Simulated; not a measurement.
# V4C4O12, PBE +U: a self-consistent calculation at fixed positions

Program: an electronic-structure code (development build), plane waves with its own PAW datasets. The cell is a known structure type with other elements put in, at an estimated volume. It was generated, and needn't be a real material.

## Input

Lengths are in Å, energies in eV and positions fractional. Keys for the starting density, mixing and convergence are left out.

```yaml
crystal:
  lattice:
    - [2.38500223, 4.13094477, 0.0]
    - [-4.77000446, 5.50792669, 5.21357461]
    - [2.38500223, 1.37698192, 5.21357461]
  atoms:
    - { symbol: V, position: [0.0, 0.0, 0.0], spin: 2.0 }
    - { symbol: V, position: [0.5, 0.5, 0.5], spin: -2.0 }
    - { symbol: V, position: [0.25, 0.25, 0.25], spin: 2.0 }
    - { symbol: V, position: [0.75, 0.75, 0.75], spin: -2.0 }
    - { symbol: C, position: [0.125, 0.625, 0.125], spin: 0.0 }
    - { symbol: C, position: [0.625, 0.125, 0.625], spin: 0.0 }
    - { symbol: C, position: [0.375, 0.875, 0.375], spin: 0.0 }
    - { symbol: C, position: [0.875, 0.375, 0.875], spin: 0.0 }
    - { symbol: O, position: [0.2596, 0.4904, 0.2596], spin: 0.0 }
    - { symbol: O, position: [0.7596, 0.9904, 0.7596], spin: 0.0 }
    - { symbol: O, position: [0.2596, 0.7596, 0.9904], spin: 0.0 }
    - { symbol: O, position: [0.7596, 0.2596, 0.4904], spin: 0.0 }
    - { symbol: O, position: [0.3558, 0.125, 0.625], spin: 0.0 }
    - { symbol: O, position: [0.8558, 0.625, 0.125], spin: 0.0 }
    - { symbol: O, position: [0.2404, 0.0096, 0.2404], spin: 0.0 }
    - { symbol: O, position: [0.7404, 0.5096, 0.7404], spin: 0.0 }
    - { symbol: O, position: [0.2404, 0.7404, 0.5096], spin: 0.0 }
    - { symbol: O, position: [0.7404, 0.2404, 0.0096], spin: 0.0 }
    - { symbol: O, position: [0.1442, 0.375, 0.875], spin: 0.0 }
    - { symbol: O, position: [0.6442, 0.875, 0.375], spin: 0.0 }
kpoints:
  mp_grid: { grid: [4, 3, 4], shift: [0.5, 0.0, 0.5] }
magnetization:
  spin_polarized: true
scf:
  occupations: { method: fermi_dirac }
hamiltonian:
  pseudopotentials: { kind: paw }
  xc: pbe
  hubbard:
    projectors: all-electron-ortho-atomic
    sites: [{ species: V, l: d, u_eff: 3.28 }]
basis:
  ecutwfc: 420
```

## Result

- Free energy: -19459.5671 eV per cell, -972.9784 eV per atom (its zero depends on the PAW datasets)
- Energy extrapolated to zero smearing: -19459.5671 eV per cell
- Valence electrons: 140
- k-points at the start of the run: 24
- Spin: collinear
- Total spin moment of the cell: about 0.0 μB

Electrons near each atom are the smooth valence density's integral over a sphere (radii in Å: V 1.40, C 1.06, O 0.95). The spheres may overlap, only waves up to 11 Å⁻¹ are summed, and the values aren't ionic charges. The spin moments are the program's own, from other spheres that don't overlap.

| Atom | Electrons | Spin moment, μB |
|---|---|---|
| V 1 | 11.99 | 2.33 |
| V 2 | 11.99 | -2.33 |
| V 3 | 11.99 | 2.33 |
| V 4 | 11.99 | -2.33 |
| C 5 | 5.99 | -0.01 |
| C 6 | 5.99 | 0.01 |
| C 7 | 5.99 | 0.00 |
| C 8 | 5.99 | 0.00 |
| O 9 | 5.99 | 0.00 |
| O 10 | 5.99 | 0.00 |
| O 11 | 5.99 | 0.00 |
| O 12 | 5.99 | 0.00 |
| O 13 | 5.99 | -0.01 |
| O 14 | 5.99 | 0.01 |
| O 15 | 5.99 | -0.01 |
| O 16 | 5.99 | 0.01 |
| O 17 | 5.99 | 0.01 |
| O 18 | 5.99 | -0.01 |
| O 19 | 5.99 | 0.00 |
| O 20 | 5.99 | 0.00 |

Long-wave Fourier components of the smooth valence density, as its integral over the cell times exp(-iG·r), in electrons:

| h k l | d, Å | Re | Im |
|---|---|---|---|
| 1 2 1 | 3.653 | 12.9 | 0.00 |
| 1 -1 0 | 3.653 | 12.9 | 0.00 |
| 0 1 -1 | 3.653 | 12.9 | 0.00 |
| 0 3 1 | 2.840 | 52.7 | 0.00 |
| 1 0 -1 | 2.840 | 52.7 | 0.00 |
| 1 1 2 | 2.840 | 52.7 | 0.00 |
| 0 2 2 | 2.607 | -25.2 | 0.00 |
| 1 3 0 | 2.385 | 15.7 | 0.00 |
| 1 -2 1 | 2.385 | 15.7 | 0.00 |
| 2 1 1 | 2.385 | 15.7 | 0.00 |
| 1 4 1 | 2.169 | -29.9 | 0.00 |
| 1 -3 0 | 2.169 | 29.9 | 0.00 |
| 1 2 -1 | 2.169 | 29.9 | 0.00 |
| 1 -1 2 | 2.169 | -29.9 | 0.00 |

This state isn't known to be the ground state.
